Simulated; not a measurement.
# LiMnO2, a composed functional: a self-consistent calculation at fixed positions

Program: an electronic-structure code (development build), plane waves with its own PAW datasets. The cell is a known structure type with other elements put in, at an estimated volume. It was generated, and needn't be a real material.

## Input

Lengths are in Å, energies in eV and positions fractional. Keys for the starting density, mixing and convergence are left out.

```yaml
crystal:
  lattice:
    - [1.4529859, 2.51664284, 0.0]
    - [-1.4529859, 2.51664284, 0.0]
    - [0.0, -1.67776223, 4.83431676]
  atoms:
    - { symbol: Li, position: [0.5, 0.5, 0.5] }
    - { symbol: Mn, position: [0.0, 0.0, 0.0], spin: 4.5 }
    - { symbol: O, position: [0.2592, 0.2592, 0.7776] }
    - { symbol: O, position: [0.7408, 0.7408, 0.2224] }
kpoints:
  mp_grid: { grid: [7, 7, 4], shift: [0, 0, 0] }
magnetization:
  spin_polarized: true
scf:
  occupations: { method: gaussian, width: 0.0826 }
hamiltonian:
  pseudopotentials: { kind: paw }
  xc: { exchange: pbesol, correlation: pbesol, exx: { coeff: 0.061 } }
basis:
  ecutwfc: 420
```

## Result

- Free energy: -5198.4326 eV per cell, -1299.6081 eV per atom (its zero depends on the PAW datasets)
- Energy extrapolated to zero smearing: -5198.4314 eV per cell
- Valence electrons: 30
- k-points at the start of the run: 60
- Spin: collinear
- Total spin moment of the cell: about 2.0 μB

Electrons near each atom are the smooth valence density's integral over a sphere (radii in Å: Li 1.40, Mn 1.40, O 0.95). The spheres may overlap, only waves up to 11 Å⁻¹ are summed, and the values aren't ionic charges. The spin moments are the program's own, from other spheres that don't overlap.

| Atom | Electrons | Spin moment, μB |
|---|---|---|
| Li 1 | 3.22 | 0.00 |
| Mn 2 | 15.31 | 1.77 |
| O 3 | 5.70 | 0.01 |
| O 4 | 5.70 | 0.01 |

Long-wave Fourier components of the smooth valence density, as its integral over the cell times exp(-iG·r), in electrons:

| h k l | d, Å | Re | Im |
|---|---|---|---|
| 0 0 1 | 4.834 | 12.2 | 0.00 |
| 0 1 0 | 2.480 | 6.94 | 0.00 |
| 1 0 0 | 2.480 | 6.94 | 0.00 |
| 1 1 -1 | 2.480 | 6.94 | 0.00 |
| 0 0 2 | 2.417 | 3.46 | 0.00 |
| 0 1 -1 | 2.377 | 3.07 | 0.00 |
| 1 0 -1 | 2.377 | 3.07 | 0.00 |
| 1 1 0 | 2.377 | 3.06 | 0.00 |
| 1 1 -2 | 2.067 | 15.3 | 0.00 |
| 0 1 1 | 2.067 | 15.4 | 0.00 |
| 1 0 1 | 2.067 | 15.4 | 0.00 |
| 1 1 1 | 1.901 | 4.10 | 0.00 |
| 0 1 -2 | 1.901 | 4.10 | 0.00 |
| 1 0 -2 | 1.901 | 4.10 | 0.00 |

This state isn't known to be the ground state.
